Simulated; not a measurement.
# O6Ba2MoMn, r2SCAN: a self-consistent calculation at fixed positions

Program: an electronic-structure code (development build), plane waves with its own PAW datasets. The cell is a known structure type with other elements put in, at an estimated volume. It was generated, and needn't be a real material.

## Input

Lengths are in Å, energies in eV and positions fractional. Keys for the starting density, mixing and convergence are left out.

```yaml
crystal:
  lattice:
    - [0.0, 4.041472, 4.041472]
    - [4.041472, 0.0, 4.041472]
    - [4.041472, 4.041472, 0.0]
  atoms:
    - { symbol: O, position: [0.7386, 0.2614, 0.2614] }
    - { symbol: O, position: [0.2614, 0.7386, 0.2614] }
    - { symbol: O, position: [0.2614, 0.7386, 0.7386] }
    - { symbol: O, position: [0.7386, 0.2614, 0.7386] }
    - { symbol: O, position: [0.2614, 0.2614, 0.7386] }
    - { symbol: O, position: [0.7386, 0.7386, 0.2614] }
    - { symbol: Ba, position: [0.25, 0.25, 0.25] }
    - { symbol: Ba, position: [0.75, 0.75, 0.75] }
    - { symbol: Mo, position: [0.5, 0.5, 0.5] }
    - { symbol: Mn, position: [0.0, 0.0, 0.0] }
kpoints:
  mp_grid: { grid: [4, 4, 4], shift: [0.0, 0.0, 0.0] }
magnetization:
  spin_polarized: true
  magnetic_field: -93.37
scf:
  occupations: { method: cold, width: 0.0797 }
hamiltonian:
  pseudopotentials: { kind: paw }
  xc: r2scan
basis:
  ecutwfc: 500
```

## Result

- Free energy: -24223.1629 eV per cell, -2422.3163 eV per atom (its zero depends on the PAW datasets)
- Energy extrapolated to zero smearing: -24223.1617 eV per cell
- Valence electrons: 85
- k-points at the start of the run: 8
- Spin: collinear
- Total spin moment of the cell: about -4.8 μB

Electrons near each atom are the smooth valence density's integral over a sphere (radii in Å: O 0.95, Ba 1.40, Mo 1.40, Mn 1.40). The spheres may overlap, only waves up to 11 Å⁻¹ are summed, and the values aren't ionic charges. The spin moments are the program's own, from other spheres that don't overlap.

| Atom | Electrons | Spin moment, μB |
|---|---|---|
| O 1 | 5.76 | -0.04 |
| O 2 | 5.76 | -0.04 |
| O 3 | 5.76 | -0.04 |
| O 4 | 5.76 | -0.04 |
| O 5 | 5.76 | -0.04 |
| O 6 | 5.76 | -0.04 |
| Ba 7 | 7.41 | 0.00 |
| Ba 8 | 7.41 | 0.00 |
| Mo 9 | 13.68 | -0.04 |
| Mn 10 | 14.40 | -4.00 |

Long-wave Fourier components of the smooth valence density, as its integral over the cell times exp(-iG·r), in electrons:

| h k l | d, Å | Re | Im |
|---|---|---|---|
| 0 0 1 | 4.667 | -0.20 | 0.00 |
| 0 1 0 | 4.667 | -0.20 | 0.00 |
| 1 0 0 | 4.667 | -0.20 | 0.00 |
| 1 1 1 | 4.667 | -0.20 | 0.00 |
| 0 1 1 | 4.042 | 21.3 | 0.00 |
| 1 0 1 | 4.042 | 21.3 | 0.00 |
| 1 1 0 | 4.042 | 21.3 | 0.00 |
| 0 1 -1 | 2.858 | 14.7 | 0.00 |
| 1 0 -1 | 2.858 | 14.7 | 0.00 |
| 1 1 2 | 2.858 | 14.7 | 0.00 |
| 1 2 1 | 2.858 | 14.7 | 0.00 |
| 1 -1 0 | 2.858 | 14.7 | 0.00 |
| 2 1 1 | 2.858 | 14.7 | 0.00 |
| 0 1 2 | 2.437 | 3.72 | 0.00 |

This state isn't known to be the ground state.
